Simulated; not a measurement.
# Tl4Y2Hf2S8, r2SCAN: a self-consistent calculation at fixed positions

Program: an electronic-structure code (development build), plane waves with its own PAW datasets. The cell is a known structure type with other elements put in, at an estimated volume. It was generated, and needn't be a real material.

## Input

Lengths are in Å, energies in eV and positions fractional. Keys for the starting density, mixing and convergence are left out.

```yaml
crystal:
  lattice:
    - [0.0, 8.227962, 0.0]
    - [7.737065, -4.113981, 0.0]
    - [2.214643, 0.0, -6.336436]
  atoms:
    - { symbol: Tl, position: [0.62371, 0.49846, 0.76947] }
    - { symbol: Tl, position: [0.12525, 0.50154, 0.73053] }
    - { symbol: Tl, position: [0.37629, 0.50154, 0.23053] }
    - { symbol: Tl, position: [0.87475, 0.49846, 0.26947] }
    - { symbol: "Y", position: [0.62321, 0.0, 0.75] }
    - { symbol: "Y", position: [0.37679, 0.0, 0.25] }
    - { symbol: Hf, position: [0.12089, 0.0, 0.75] }
    - { symbol: Hf, position: [0.87911, 0.0, 0.25] }
    - { symbol: S, position: [0.1977, 0.1916, 0.9972] }
    - { symbol: S, position: [0.0061, 0.8084, 0.5028] }
    - { symbol: S, position: [0.8023, 0.8084, 0.0028] }
    - { symbol: S, position: [0.9939, 0.1916, 0.4972] }
    - { symbol: S, position: [0.4434, 0.2138, 0.5362] }
    - { symbol: S, position: [0.2296, 0.7862, 0.9638] }
    - { symbol: S, position: [0.5566, 0.7862, 0.4638] }
    - { symbol: S, position: [0.7704, 0.2138, 0.0362] }
kpoints:
  mp_grid: { grid: [3, 3, 3], shift: [0.0, 0.0, 0.0] }
magnetization:
  spin_polarized: false
scf:
  occupations: { method: fermi_dirac }
  lower_state_search: "off"
hamiltonian:
  pseudopotentials: { kind: paw }
  xc: r2scan
basis:
  ecutwfc: 500
```

## Result

- Free energy: -92288.7592 eV per cell, -5768.0475 eV per atom (its zero depends on the PAW datasets)
- Energy extrapolated to zero smearing: -92288.6293 eV per cell
- Valence electrons: 174
- k-points at the start of the run: 10
- Spin: not polarised

Electrons near each atom are the smooth valence density's integral over a sphere (radii in Å: Tl 1.40, Y 1.40, Hf 1.40, S 1.32). The spheres may overlap, only waves up to 11 Å⁻¹ are summed, and the values aren't ionic charges.

| Atom | Electrons |
|---|---|
| Tl 1 | 11.18 |
| Tl 2 | 11.18 |
| Tl 3 | 11.18 |
| Tl 4 | 11.18 |
| Y 5 | 8.69 |
| Y 6 | 8.69 |
| Hf 7 | 23.91 |
| Hf 8 | 23.91 |
| S 9 | 5.43 |
| S 10 | 5.43 |
| S 11 | 5.43 |
| S 12 | 5.43 |
| S 13 | 5.38 |
| S 14 | 5.38 |
| S 15 | 5.38 |
| S 16 | 5.38 |

Long-wave Fourier components of the smooth valence density, as its integral over the cell times exp(-iG·r), in electrons:

| h k l | d, Å | Re | Im |
|---|---|---|---|
| 0 1 0 | 7.304 | 33.0 | 0.00 |
| 1 0 0 | 7.169 | 26.5 | 0.00 |
| 1 -1 0 | 7.169 | 26.5 | 0.00 |
| 1 0 1 | 5.182 | 22.2 | 0.00 |
| 1 -1 -1 | 5.182 | -22.2 | 0.00 |
| 1 0 -1 | 4.407 | -21.8 | 0.00 |
| 1 -1 1 | 4.407 | 21.8 | 0.00 |
| 1 1 0 | 4.190 | 20.7 | 0.00 |
| 1 -2 0 | 4.190 | 20.7 | 0.00 |
| 2 -1 0 | 4.114 | -0.72 | 0.00 |
| 1 1 1 | 4.067 | 22.5 | 0.00 |
| 1 -2 -1 | 4.067 | -22.5 | 0.00 |
| 0 2 0 | 3.652 | 61.3 | 0.00 |
| 2 0 0 | 3.584 | 2.35 | 0.00 |

This state isn't known to be the ground state.
